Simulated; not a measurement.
# Lu4Sb4Te4, r2SCAN: a self-consistent calculation at fixed positions

Program: an electronic-structure code (development build), plane waves with its own PAW datasets. The cell is a known structure type with other elements put in, then strained and with its atoms displaced. It was generated, and needn't be a real material.

## Input

Lengths are in Å, energies in eV and positions fractional. Keys for the starting density, mixing and convergence are left out.

```yaml
crystal:
  lattice:
    - [7.400371, -0.05679, 0.005282]
    - [-0.033987, 4.494416, -0.017828]
    - [0.00649, -0.036605, 9.173234]
  atoms:
    - { symbol: Lu, position: [0.01014, 0.328979, 0.853017] }
    - { symbol: Lu, position: [0.44471, 0.714566, 0.320035] }
    - { symbol: Lu, position: [0.526677, 0.155942, 0.684487] }
    - { symbol: Lu, position: [0.96821, 0.778935, 0.15851] }
    - { symbol: Sb, position: [0.132119, 0.291895, 0.425513] }
    - { symbol: Sb, position: [0.36752, 0.769048, 0.949818] }
    - { symbol: Sb, position: [0.661012, 0.218172, 0.082768] }
    - { symbol: Sb, position: [0.86122, 0.813648, 0.549916] }
    - { symbol: Te, position: [0.759499, 0.225195, 0.372155] }
    - { symbol: Te, position: [0.772798, 0.844329, 0.882795] }
    - { symbol: Te, position: [0.229904, 0.345381, 0.093823] }
    - { symbol: Te, position: [0.254415, 0.786803, 0.676471] }
kpoints:
  mp_grid: { grid: [3, 4, 2], shift: [0.5, 0.0, 0.5] }
magnetization:
  spin_polarized: false
scf:
  occupations: { method: fermi_dirac }
  lower_state_search: "off"
hamiltonian:
  pseudopotentials: { kind: paw }
  xc: r2scan
basis:
  ecutwfc: 500
```

## Result

- Free energy: -112948.8941 eV per cell, -9412.4078 eV per atom (its zero depends on the PAW datasets)
- Energy extrapolated to zero smearing: -112948.7861 eV per cell
- Valence electrons: 224
- k-points at the start of the run: 12
- Spin: not polarised

Electrons near each atom are the smooth valence density's integral over a sphere (radii in Å: Lu 1.40, Sb 1.40, Te 1.40). The spheres may overlap, only waves up to 11 Å⁻¹ are summed, and the values aren't ionic charges.

| Atom | Electrons |
|---|---|
| Lu 1 | 22.98 |
| Lu 2 | 22.72 |
| Lu 3 | 22.93 |
| Lu 4 | 22.90 |
| Sb 5 | 13.16 |
| Sb 6 | 13.38 |
| Sb 7 | 13.30 |
| Sb 8 | 13.22 |
| Te 9 | 14.35 |
| Te 10 | 14.45 |
| Te 11 | 14.47 |
| Te 12 | 14.37 |

Long-wave Fourier components of the smooth valence density, as its integral over the cell times exp(-iG·r), in electrons:

| h k l | d, Å | Re | Im |
|---|---|---|---|
| 0 0 1 | 9.173 | 13.7 | -0.98 |
| 1 0 0 | 7.400 | 7.15 | 0.86 |
| 1 0 1 | 5.763 | 16.6 | -4.70 |
| 1 0 -1 | 5.756 | 14.7 | 1.26 |
| 0 0 2 | 4.587 | -11.5 | 4.49 |
| 0 1 0 | 4.494 | 10.7 | 4.64 |
| 0 1 -1 | 4.048 | -23.7 | -13.3 |
| 0 1 1 | 4.023 | 8.06 | 16.0 |
| 1 0 2 | 3.901 | 7.62 | 9.11 |
| 1 0 -2 | 3.896 | 19.8 | -0.80 |
| 1 -1 0 | 3.867 | -23.0 | 25.6 |
| 1 1 0 | 3.815 | -4.19 | 19.0 |
| 2 0 0 | 3.700 | 17.8 | 14.0 |
| 1 -1 1 | 3.573 | 7.60 | -14.3 |

This state isn't known to be the ground state.
